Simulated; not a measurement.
# RhTa, r2SCAN: a self-consistent calculation at fixed positions

Program: an electronic-structure code (development build), plane waves with its own PAW datasets. The cell is a known structure type with other elements put in, then strained and with its atoms displaced. It was generated, and needn't be a real material.

## Input

Lengths are in Å, energies in eV and positions fractional. Keys for the starting density, mixing and convergence are left out.

```yaml
crystal:
  lattice:
    - [3.250805, 0.060693, -0.008974]
    - [0.060693, 3.157624, -0.125983]
    - [-0.009119, -0.128019, 3.24822]
  atoms:
    - { symbol: Rh, position: [0.996363, 0.065537, 0.004067] }
    - { symbol: Ta, position: [0.483256, 0.508821, 0.553395] }
kpoints:
  mp_grid: { grid: [6, 6, 6], shift: [0.0, 0.5, 0.5] }
magnetization:
  spin_polarized: false
scf:
  occupations: { method: fermi_dirac }
  lower_state_search: "off"
hamiltonian:
  pseudopotentials: { kind: paw }
  xc: r2scan
basis:
  ecutwfc: 500
```

## Result

- Free energy: -16360.0442 eV per cell, -8180.0221 eV per atom (its zero depends on the PAW datasets)
- Energy extrapolated to zero smearing: -16360.0015 eV per cell
- Valence electrons: 30
- k-points at the start of the run: 108
- Spin: not polarised

Electrons near each atom are the smooth valence density's integral over a sphere (radii in Å: Rh 1.40, Ta 1.40). The spheres may overlap, only waves up to 11 Å⁻¹ are summed, and the values aren't ionic charges.

| Atom | Electrons |
|---|---|
| Rh 1 | 16.50 |
| Ta 2 | 11.15 |

Long-wave Fourier components of the smooth valence density, as its integral over the cell times exp(-iG·r), in electrons:

| h k l | d, Å | Re | Im |
|---|---|---|---|
| 1 0 0 | 3.249 | 4.34 | -0.50 |
| 0 0 1 | 3.240 | 4.70 | 2.09 |
| 0 1 0 | 3.149 | 3.36 | -4.14 |
| 0 1 -1 | 2.353 | 12.1 | -1.86 |
| 1 1 0 | 2.305 | 11.9 | -2.85 |
| 1 0 -1 | 2.298 | 12.1 | 2.28 |
| 1 0 1 | 2.291 | 12.3 | -1.03 |
| 1 -1 0 | 2.220 | 11.1 | 3.92 |
| 0 1 1 | 2.174 | 10.5 | -4.70 |
| 1 1 -1 | 1.934 | 2.85 | -3.43 |
| 1 -1 1 | 1.879 | 2.47 | 2.87 |
| 1 1 1 | 1.827 | 2.45 | -1.46 |
| 1 -1 -1 | 1.787 | 2.48 | 1.13 |
| 2 0 0 | 1.625 | 6.54 | 0.63 |

This state isn't known to be the ground state.
